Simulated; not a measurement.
# S6Ba2YRu, LDA: a self-consistent calculation at fixed positions

Program: an electronic-structure code (development build), plane waves with its own PAW datasets. The cell is a slab in vacuum. It was generated, and needn't be a real material.

## Input

Lengths are in Å, energies in eV and positions fractional. Keys for the starting density, mixing and convergence are left out.

```yaml
crystal:
  lattice:
    - [9.392649, 0.0, 0.0]
    - [-0.001177, -6.735603, 0.0]
    - [0.0, 0.0, 14.261492]
  atoms:
    - { symbol: S, position: [0.116609, 0.404631, 0.177726] }
    - { symbol: S, position: [0.605861, 0.875963, 0.159056] }
    - { symbol: S, position: [0.627421, 0.317313, 0.170032] }
    - { symbol: S, position: [0.113685, 0.869999, 0.177006] }
    - { symbol: S, position: [0.390889, 0.087976, 0.06304] }
    - { symbol: S, position: [0.851163, 0.106629, 0.06647] }
    - { symbol: Ba, position: [0.387684, 0.610509, 0.057462] }
    - { symbol: Ba, position: [0.879986, 0.606371, 0.059332] }
    - { symbol: "Y", position: [0.125675, 0.132308, 0.051253] }
    - { symbol: Ru, position: [0.618377, 0.103266, 0.058038] }
kpoints:
  mp_grid: { grid: [2, 3, 1], shift: [0.5, 0.5, 0.0] }
magnetization:
  spin_polarized: false
scf:
  occupations: { method: fermi_dirac }
  lower_state_search: "off"
hamiltonian:
  pseudopotentials: { kind: paw }
  xc: lda
basis:
  ecutwfc: 420
```

## Result

- Free energy: -26284.8455 eV per cell, -2628.4846 eV per atom (its zero depends on the PAW datasets)
- Energy extrapolated to zero smearing: -26284.6433 eV per cell
- Valence electrons: 83
- k-points at the start of the run: 3
- Spin: not polarised

Electrons near each atom are the smooth valence density's integral over a sphere (radii in Å: S 1.32, Ba 1.40, Y 1.40, Ru 1.40). The spheres may overlap, only waves up to 11 Å⁻¹ are summed, and the values aren't ionic charges.

| Atom | Electrons |
|---|---|
| S 1 | 5.13 |
| S 2 | 5.42 |
| S 3 | 5.30 |
| S 4 | 5.11 |
| S 5 | 5.54 |
| S 6 | 5.44 |
| Ba 7 | 7.32 |
| Ba 8 | 7.32 |
| Y 9 | 9.11 |
| Ru 10 | 15.84 |

Long-wave Fourier components of the smooth valence density, as its integral over the cell times exp(-iG·r), in electrons:

| h k l | d, Å | Re | Im |
|---|---|---|---|
| 0 0 1 | 14.261 | 63.5 | -41.1 |
| 1 0 0 | 9.393 | -5.20 | 4.41 |
| 1 0 1 | 7.844 | -3.82 | 5.95 |
| 1 0 -1 | 7.844 | -7.08 | 2.96 |
| 0 0 2 | 7.131 | 25.5 | -51.3 |
| 0 1 0 | 6.736 | 15.2 | -12.1 |
| 0 1 1 | 6.090 | 9.48 | -16.2 |
| 0 1 -1 | 6.090 | 18.0 | -5.35 |
| 1 0 2 | 5.679 | -0.88 | 7.58 |
| 1 0 -2 | 5.679 | -8.66 | -0.53 |
| 1 -1 0 | 5.474 | -9.93 | 2.04 |
| 1 1 0 | 5.473 | -3.18 | 7.25 |
| 1 -1 1 | 5.111 | -6.83 | 7.42 |
| 1 -1 -1 | 5.111 | -8.16 | -3.38 |

This state isn't known to be the ground state.
